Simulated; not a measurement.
# LiCs2F6Ga, a composed functional: a self-consistent calculation at fixed positions

Program: an electronic-structure code (development build), plane waves with its own PAW datasets. The cell matches entry 1529579 of the Crystallography Open Database, at 0.994 times its volume per atom.

## Input

Lengths are in Å, energies in eV and positions fractional. Keys for the starting density, mixing and convergence are left out.

```yaml
crystal:
  lattice:
    - [3.117912, 5.400379, 0.0]
    - [-3.117912, 5.400379, 0.0]
    - [0.0, 0.0, 5.075276]
  atoms:
    - { symbol: Li, position: [0.0, 0.0, 0.5] }
    - { symbol: Cs, position: [0.3333, 0.3333, 0.2699] }
    - { symbol: Cs, position: [0.6666, 0.6667, 0.7301] }
    - { symbol: F, position: [0.1388, 0.1392, 0.7618] }
    - { symbol: F, position: [0.722, 0.1388, 0.7618] }
    - { symbol: F, position: [0.1392, 0.722, 0.7618] }
    - { symbol: F, position: [0.278, 0.8608, 0.2382] }
    - { symbol: F, position: [0.8608, 0.8612, 0.2382] }
    - { symbol: F, position: [0.8612, 0.278, 0.2382] }
    - { symbol: Ga, position: [0.0, 0.0, 0.0] }
kpoints:
  mp_grid: { grid: [2, 2, 3], shift: [0, 0, 0] }
magnetization:
  spin_polarized: false
scf:
  occupations: { method: fermi_dirac, width: 0.0206 }
hamiltonian:
  pseudopotentials: { kind: paw }
  xc:
    exchange: pbe
    correlation: pbe
    exx: { coeff: 0.484, omega: 0.33 }
basis:
  ecutwfc: 420
```

## Result

The hybrid ran on the mesh above. Its free energy and density were then corrected to a 4×4×4 mesh, by adding the change that a PBE run showed between the two meshes.

- Free energy: -20209.2468 eV per cell, -2020.9247 eV per atom (its zero depends on the PAW datasets)
- Valence electrons: 76
- k-points at the start of the run: 6
- Spin: not polarised

Electrons near each atom are the smooth valence density's integral over a sphere (radii in Å: Li 1.40, Cs 1.40, F 0.96, Ga 1.40). The spheres may overlap, only waves up to 11 Å⁻¹ are summed, and the values aren't ionic charges.

| Atom | Electrons |
|---|---|
| Li 1 | 3.71 |
| Cs 2 | 6.69 |
| Cs 3 | 6.69 |
| F 4 | 6.79 |
| F 5 | 6.79 |
| F 6 | 6.79 |
| F 7 | 6.79 |
| F 8 | 6.79 |
| F 9 | 6.79 |
| Ga 10 | 12.96 |

Long-wave Fourier components of the smooth valence density, as its integral over the cell times exp(-iG·r), in electrons:

| h k l | d, Å | Re | Im |
|---|---|---|---|
| 0 1 0 | 5.400 | 22.0 | 0.00 |
| 1 0 0 | 5.400 | 22.0 | 0.00 |
| 1 1 0 | 5.400 | 22.0 | 0.00 |
| 0 0 1 | 5.075 | 9.97 | 0.00 |
| 0 1 1 | 3.698 | 8.58 | 0.00 |
| 0 1 -1 | 3.698 | 9.86 | 0.00 |
| 1 0 1 | 3.698 | 8.59 | 0.00 |
| 1 0 -1 | 3.698 | 9.86 | 0.00 |
| 1 1 1 | 3.698 | 9.86 | 0.00 |
| 1 1 -1 | 3.698 | 8.59 | 0.00 |
| 1 2 0 | 3.118 | 9.10 | 0.06 |
| 1 -1 0 | 3.118 | 9.10 | 0.06 |
| 2 1 0 | 3.118 | 9.10 | -0.05 |
| 0 2 0 | 2.700 | -5.60 | 0.00 |

This state isn't known to be the ground state.
